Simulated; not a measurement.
# Sr3Zn2As4, PBE0: a self-consistent calculation at fixed positions

Program: an electronic-structure code (development build), plane waves with its own PAW datasets. The cell is a known structure type with other elements put in, then strained and with its atoms displaced. It was generated, and needn't be a real material.

## Input

Lengths are in Å, energies in eV and positions fractional. Keys for the starting density, mixing and convergence are left out.

```yaml
crystal:
  lattice:
    - [0.108861, 4.391946, -0.007717]
    - [8.041508, -1.991235, -0.067755]
    - [2.774832, 0.080149, -6.361323]
  atoms:
    - { symbol: Sr, position: [0.154796, 0.273235, 0.415533] }
    - { symbol: Sr, position: [0.832963, 0.689652, 0.596013] }
    - { symbol: Sr, position: [0.992259, 0.999225, 0.015813] }
    - { symbol: Zn, position: [0.315733, 0.669803, 0.965165] }
    - { symbol: Zn, position: [0.681198, 0.350957, 0.011261] }
    - { symbol: As, position: [0.197275, 0.431243, 0.822097] }
    - { symbol: As, position: [0.771738, 0.593274, 0.176203] }
    - { symbol: As, position: [0.487989, 0.989786, 0.681282] }
    - { symbol: As, position: [0.521101, 0.022531, 0.308657] }
kpoints:
  mp_grid: { grid: [3, 1, 2], shift: [0, 0, 0] }
magnetization:
  spin_polarized: false
scf:
  occupations: { method: gaussian, width: 0.018 }
hamiltonian:
  pseudopotentials: { kind: paw }
  xc: pbe0
basis:
  ecutwfc: 420
```

## Result

The hybrid ran on the mesh above. Its free energy and density were then corrected to a 4×3×3 mesh, by adding the change that a PBE run showed between the two meshes.

- Free energy: -36714.8240 eV per cell, -4079.4249 eV per atom (its zero depends on the PAW datasets)
- Valence electrons: 114
- k-points at the start of the run: 4
- Spin: not polarised

Electrons near each atom are the smooth valence density's integral over a sphere (radii in Å: Sr 1.40, Zn 1.40, As 1.40). The spheres may overlap, only waves up to 11 Å⁻¹ are summed, and the values aren't ionic charges.

| Atom | Electrons |
|---|---|
| Sr 1 | 8.01 |
| Sr 2 | 8.03 |
| Sr 3 | 8.06 |
| Zn 4 | 11.33 |
| Zn 5 | 11.31 |
| As 6 | 14.27 |
| As 7 | 14.18 |
| As 8 | 14.17 |
| As 9 | 14.18 |

Long-wave Fourier components of the smooth valence density, as its integral over the cell times exp(-iG·r), in electrons:

| h k l | d, Å | Re | Im |
|---|---|---|---|
| 0 1 0 | 7.387 | -4.51 | 1.14 |
| 0 0 1 | 6.337 | 17.4 | 0.99 |
| 0 1 1 | 6.223 | -22.8 | -1.21 |
| 1 0 0 | 4.258 | -13.2 | 1.75 |
| 1 -1 0 | 4.156 | -13.2 | -0.28 |
| 0 1 -1 | 4.061 | -19.4 | 5.30 |
| 0 2 1 | 3.972 | -13.5 | 4.66 |
| 1 0 1 | 3.749 | 23.8 | 1.63 |
| 0 2 0 | 3.693 | 22.4 | -4.81 |
| 1 -1 -1 | 3.668 | 17.8 | 4.85 |
| 0 1 2 | 3.468 | 6.03 | -3.54 |
| 1 1 1 | 3.378 | 20.5 | -0.10 |
| 1 0 -1 | 3.353 | -14.7 | -0.56 |
| 1 1 0 | 3.351 | -22.6 | -1.10 |

This state isn't known to be the ground state.
